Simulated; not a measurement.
# Se4Sb2Tl2, a composed functional: a self-consistent calculation at fixed positions

Program: an electronic-structure code (development build), plane waves with its own PAW datasets. The cell is strained, with displaced atoms. It was generated, and needn't be a real material.

## Input

Lengths are in Å, energies in eV and positions fractional. Keys for the starting density, mixing and convergence are left out.

```yaml
crystal:
  lattice:
    - [4.323786, 0.019203, -0.030401]
    - [0.020673, 4.797495, -0.012113]
    - [-0.087277, -0.032301, 11.990568]
  atoms:
    - { symbol: Se, position: [0.989713, 0.499287, 0.265412] }
    - { symbol: Se, position: [0.513776, 0.529503, 0.77786] }
    - { symbol: Se, position: [0.969395, 0.521416, 0.73176] }
    - { symbol: Se, position: [0.485764, 0.487585, 0.220818] }
    - { symbol: Sb, position: [0.014505, 0.993458, 0.008205] }
    - { symbol: Sb, position: [0.508186, 0.994645, 0.507487] }
    - { symbol: Tl, position: [0.512757, 0.518295, 0.997159] }
    - { symbol: Tl, position: [0.004768, 0.497683, 0.503383] }
kpoints:
  mp_grid: { grid: [4, 4, 2], shift: [0.0, 0.5, 0.0] }
magnetization:
  spin_polarized: false
scf:
  occupations: { method: fermi_dirac }
  lower_state_search: "off"
hamiltonian:
  pseudopotentials: { kind: paw }
  xc:
    exchange: { pbe: { weight: 1.0, kappa: 1.159, mu: 0.1645 } }
    correlation: pbe
basis:
  ecutwfc: 420
```

## Result

- Free energy: -57355.1671 eV per cell, -7169.3959 eV per atom (its zero depends on the PAW datasets)
- Energy extrapolated to zero smearing: -57355.0424 eV per cell
- Valence electrons: 120
- k-points at the start of the run: 16
- Spin: not polarised

Electrons near each atom are the smooth valence density's integral over a sphere (radii in Å: Se 1.40, Sb 1.40, Tl 1.40). The spheres may overlap, only waves up to 11 Å⁻¹ are summed, and the values aren't ionic charges.

| Atom | Electrons |
|---|---|
| Se 1 | 15.26 |
| Se 2 | 15.43 |
| Se 3 | 15.40 |
| Se 4 | 15.30 |
| Sb 5 | 12.88 |
| Sb 6 | 12.89 |
| Tl 7 | 11.29 |
| Tl 8 | 11.22 |

Long-wave Fourier components of the smooth valence density, as its integral over the cell times exp(-iG·r), in electrons:

| h k l | d, Å | Re | Im |
|---|---|---|---|
| 0 0 1 | 11.989 | 2.26 | 0.41 |
| 0 0 2 | 5.995 | -7.65 | -3.31 |
| 0 1 0 | 4.797 | -49.4 | 5.04 |
| 0 1 -1 | 4.462 | 3.38 | 1.46 |
| 0 1 1 | 4.446 | -7.01 | 1.23 |
| 1 0 0 | 4.323 | -0.17 | 3.29 |
| 1 0 -1 | 4.086 | 0.53 | 0.35 |
| 1 0 1 | 4.049 | -7.19 | -2.22 |
| 0 0 3 | 3.997 | -5.04 | 0.93 |
| 0 1 -2 | 3.755 | 50.9 | 0.18 |
| 0 1 2 | 3.736 | 49.4 | -2.47 |
| 1 0 -2 | 3.531 | -0.42 | -2.03 |
| 1 0 2 | 3.483 | -1.29 | -3.80 |
| 1 1 0 | 3.226 | -0.71 | -4.24 |

This state isn't known to be the ground state.
